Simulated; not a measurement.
# Tb4Cd4, PBE: a self-consistent calculation at fixed positions

Program: an electronic-structure code (development build), plane waves with its own PAW datasets. The cell is strained, with displaced atoms. It was generated, and needn't be a real material.

## Input

Lengths are in Å, energies in eV and positions fractional. Keys for the starting density, mixing and convergence are left out.

```yaml
crystal:
  lattice:
    - [3.660973, 0.020855, -3.615879]
    - [-0.056176, 7.269392, -0.097886]
    - [3.641545, -0.077031, 3.59645]
  atoms:
    - { symbol: Tb, position: [0.009091, 0.993288, 0.959337] }
    - { symbol: Tb, position: [0.979716, 0.491369, 0.99289] }
    - { symbol: Tb, position: [0.491907, 0.992383, 0.509942] }
    - { symbol: Tb, position: [0.507412, 0.502678, 0.484224] }
    - { symbol: Cd, position: [0.986793, 0.243777, 0.491663] }
    - { symbol: Cd, position: [0.995434, 0.732896, 0.508728] }
    - { symbol: Cd, position: [0.480564, 0.25281, 0.015865] }
    - { symbol: Cd, position: [0.478247, 0.74695, 0.016193] }
kpoints:
  mp_grid: { grid: [4, 3, 4], shift: [0.0, 0.0, 0.5] }
magnetization:
  spin_polarized: false
scf:
  occupations: { method: fermi_dirac }
  lower_state_search: "off"
hamiltonian:
  pseudopotentials: { kind: paw }
  xc: pbe
basis:
  ecutwfc: 420
```

## Result

- Free energy: -72774.9158 eV per cell, -9096.8645 eV per atom (its zero depends on the PAW datasets)
- Energy extrapolated to zero smearing: -72773.3202 eV per cell
- Valence electrons: 156
- k-points at the start of the run: 24
- Spin: not polarised

Electrons near each atom are the smooth valence density's integral over a sphere (radii in Å: Tb 1.40, Cd 1.40). The spheres may overlap, only waves up to 11 Å⁻¹ are summed, and the values aren't ionic charges.

| Atom | Electrons |
|---|---|
| Tb 1 | 16.93 |
| Tb 2 | 16.93 |
| Tb 3 | 16.92 |
| Tb 4 | 16.94 |
| Cd 5 | 18.91 |
| Cd 6 | 18.94 |
| Cd 7 | 18.91 |
| Cd 8 | 18.93 |

Long-wave Fourier components of the smooth valence density, as its integral over the cell times exp(-iG·r), in electrons:

| h k l | d, Å | Re | Im |
|---|---|---|---|
| 0 1 0 | 7.267 | -1.96 | 0.81 |
| 1 0 0 | 5.145 | 0.11 | -1.50 |
| 0 0 1 | 5.116 | -0.54 | 0.65 |
| 0 1 -1 | 4.244 | 1.87 | -6.32 |
| 1 1 0 | 4.216 | 0.88 | -5.08 |
| 1 -1 0 | 4.183 | -1.66 | -2.87 |
| 0 1 1 | 4.125 | -1.78 | 4.17 |
| 1 0 1 | 3.651 | -7.73 | 2.94 |
| 0 2 0 | 3.633 | -7.19 | -1.07 |
| 1 0 -1 | 3.605 | -7.49 | -12.0 |
| 1 -1 1 | 3.283 | 3.56 | -1.19 |
| 1 1 -1 | 3.265 | 2.11 | -0.60 |
| 1 1 1 | 3.242 | -0.66 | 0.03 |
| 1 -1 -1 | 3.195 | -0.20 | -2.16 |

This state isn't known to be the ground state.
